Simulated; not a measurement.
# Ba2VN2, a composed functional: a self-consistent calculation at fixed positions

Program: an electronic-structure code (development build), plane waves with its own PAW datasets. The cell is a known structure type with other elements put in, at an estimated volume. It was generated, and needn't be a real material.

## Input

Lengths are in Å, energies in eV and positions fractional. Keys for the starting density, mixing and convergence are left out.

```yaml
crystal:
  lattice:
    - [0.0, 4.172366, 0.0]
    - [4.172366, 0.0, 0.0]
    - [2.086183, 2.086183, -6.559518]
  atoms:
    - { symbol: Ba, position: [0.3443, 0.3443, 0.3114] }
    - { symbol: Ba, position: [0.6557, 0.6557, 0.6886] }
    - { symbol: V, position: [0.0, 0.0, 0.0], spin: 2.0 }
    - { symbol: "N", position: [0.1411, 0.1411, 0.7178] }
    - { symbol: "N", position: [0.8589, 0.8589, 0.2822] }
kpoints:
  mp_grid: { grid: [5, 5, 3], shift: [0, 0, 0] }
magnetization:
  spin_polarized: true
scf:
  occupations: { method: gaussian, width: 0.0204 }
hamiltonian:
  pseudopotentials: { kind: paw }
  xc:
    exchange: pbe
    correlation: pbe
    exx: { coeff: 0.475, omega: 0.179 }
basis:
  ecutwfc: 420
```

## Result

- Free energy: -15598.6479 eV per cell, -3119.7296 eV per atom (its zero depends on the PAW datasets)
- Energy extrapolated to zero smearing: -15598.6479 eV per cell
- Valence electrons: 43
- k-points at the start of the run: 24
- Spin: collinear
- Total spin moment of the cell: about 3.0 μB

Electrons near each atom are the smooth valence density's integral over a sphere (radii in Å: Ba 1.40, V 1.40, N 1.02). The spheres may overlap, only waves up to 11 Å⁻¹ are summed, and the values aren't ionic charges. The spin moments are the program's own, from other spheres that don't overlap.

| Atom | Electrons | Spin moment, μB |
|---|---|---|
| Ba 1 | 7.39 | 0.03 |
| Ba 2 | 7.39 | 0.03 |
| V 3 | 12.68 | 1.65 |
| N 4 | 4.85 | -0.15 |
| N 5 | 4.85 | -0.15 |

Long-wave Fourier components of the smooth valence density, as its integral over the cell times exp(-iG·r), in electrons:

| h k l | d, Å | Re | Im |
|---|---|---|---|
| 0 0 1 | 6.559 | 3.86 | 0.00 |
| 0 1 0 | 3.976 | 9.49 | 0.00 |
| 0 1 1 | 3.976 | 9.49 | 0.00 |
| 1 0 0 | 3.976 | 9.49 | 0.00 |
| 1 0 1 | 3.976 | 9.49 | 0.00 |
| 0 0 2 | 3.280 | -4.27 | 0.00 |
| 0 1 2 | 3.019 | 8.80 | 0.00 |
| 0 1 -1 | 3.019 | 8.80 | 0.00 |
| 1 0 2 | 3.019 | 8.80 | 0.00 |
| 1 0 -1 | 3.019 | 8.80 | 0.00 |
| 1 1 1 | 2.950 | 21.9 | 0.00 |
| 1 -1 0 | 2.950 | 21.9 | 0.00 |
| 1 1 0 | 2.691 | 4.19 | 0.00 |
| 1 1 2 | 2.691 | 4.19 | 0.00 |

This state isn't known to be the ground state.
